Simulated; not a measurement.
# Ag2La2As4, BLYP: a self-consistent calculation at fixed positions

Program: an electronic-structure code (development build), plane waves with its own PAW datasets. The cell is a known structure type with other elements put in, then strained and with its atoms displaced. It was generated, and needn't be a real material.

## Input

Lengths are in Å, energies in eV and positions fractional. Keys for the starting density, mixing and convergence are left out.

```yaml
crystal:
  lattice:
    - [4.231426, 0.002422, 0.003574]
    - [0.002422, 4.226858, 0.001779]
    - [0.008845, 0.004401, 10.45731]
  atoms:
    - { symbol: Ag, position: [0.697284, 0.316172, 0.018125] }
    - { symbol: Ag, position: [0.223558, 0.850309, 0.995457] }
    - { symbol: La, position: [0.29406, 0.284214, 0.798475] }
    - { symbol: La, position: [0.759557, 0.771472, 0.22826] }
    - { symbol: As, position: [0.173037, 0.196532, 0.294386] }
    - { symbol: As, position: [0.787819, 0.705848, 0.681449] }
    - { symbol: As, position: [0.759399, 0.273321, 0.478001] }
    - { symbol: As, position: [0.249867, 0.766055, 0.492895] }
kpoints:
  mp_grid: { grid: [4, 4, 2], shift: [0.0, 0.0, 0.0] }
magnetization:
  spin_polarized: false
scf:
  occupations: { method: gaussian, width: 0.0779 }
  lower_state_search: "off"
hamiltonian:
  pseudopotentials: { kind: paw }
  xc: blyp
basis:
  ecutwfc: 420
```

## Result

- Free energy: -47216.9915 eV per cell, -5902.1239 eV per atom (its zero depends on the PAW datasets)
- Energy extrapolated to zero smearing: -47216.9864 eV per cell
- Valence electrons: 120
- k-points at the start of the run: 20
- Spin: not polarised

Electrons near each atom are the smooth valence density's integral over a sphere (radii in Å: Ag 1.40, La 1.40, As 1.40). The spheres may overlap, only waves up to 11 Å⁻¹ are summed, and the values aren't ionic charges.

| Atom | Electrons |
|---|---|
| Ag 1 | 18.16 |
| Ag 2 | 18.16 |
| La 3 | 8.26 |
| La 4 | 8.38 |
| As 5 | 14.24 |
| As 6 | 14.04 |
| As 7 | 13.88 |
| As 8 | 13.82 |

Long-wave Fourier components of the smooth valence density, as the integral over the cell of the density times exp(-iG·r), in electrons:

| h k l | d, Å | Re | Im |
|---|---|---|---|
| 0 0 1 | 10.457 | 2.16 | -5.32 |
| 0 0 2 | 5.229 | 24.7 | 1.20 |
| 1 0 0 | 4.231 | 5.45 | 0.75 |
| 0 1 0 | 4.227 | 2.46 | -1.20 |
| 1 0 1 | 3.925 | -12.3 | -7.46 |
| 1 0 -1 | 3.920 | 0.11 | 0.71 |
| 0 1 1 | 3.920 | -9.43 | -11.8 |
| 0 1 -1 | 3.918 | 16.0 | 3.30 |
| 0 0 3 | 3.486 | 19.0 | -3.41 |
| 1 0 2 | 3.292 | 11.7 | 0.41 |
| 0 1 2 | 3.288 | 16.7 | 5.04 |
| 1 0 -2 | 3.287 | -25.0 | -2.01 |
| 0 1 -2 | 3.286 | -14.1 | -4.23 |
| 1 1 0 | 2.992 | 19.3 | -14.9 |

This state isn't known to be the ground state.
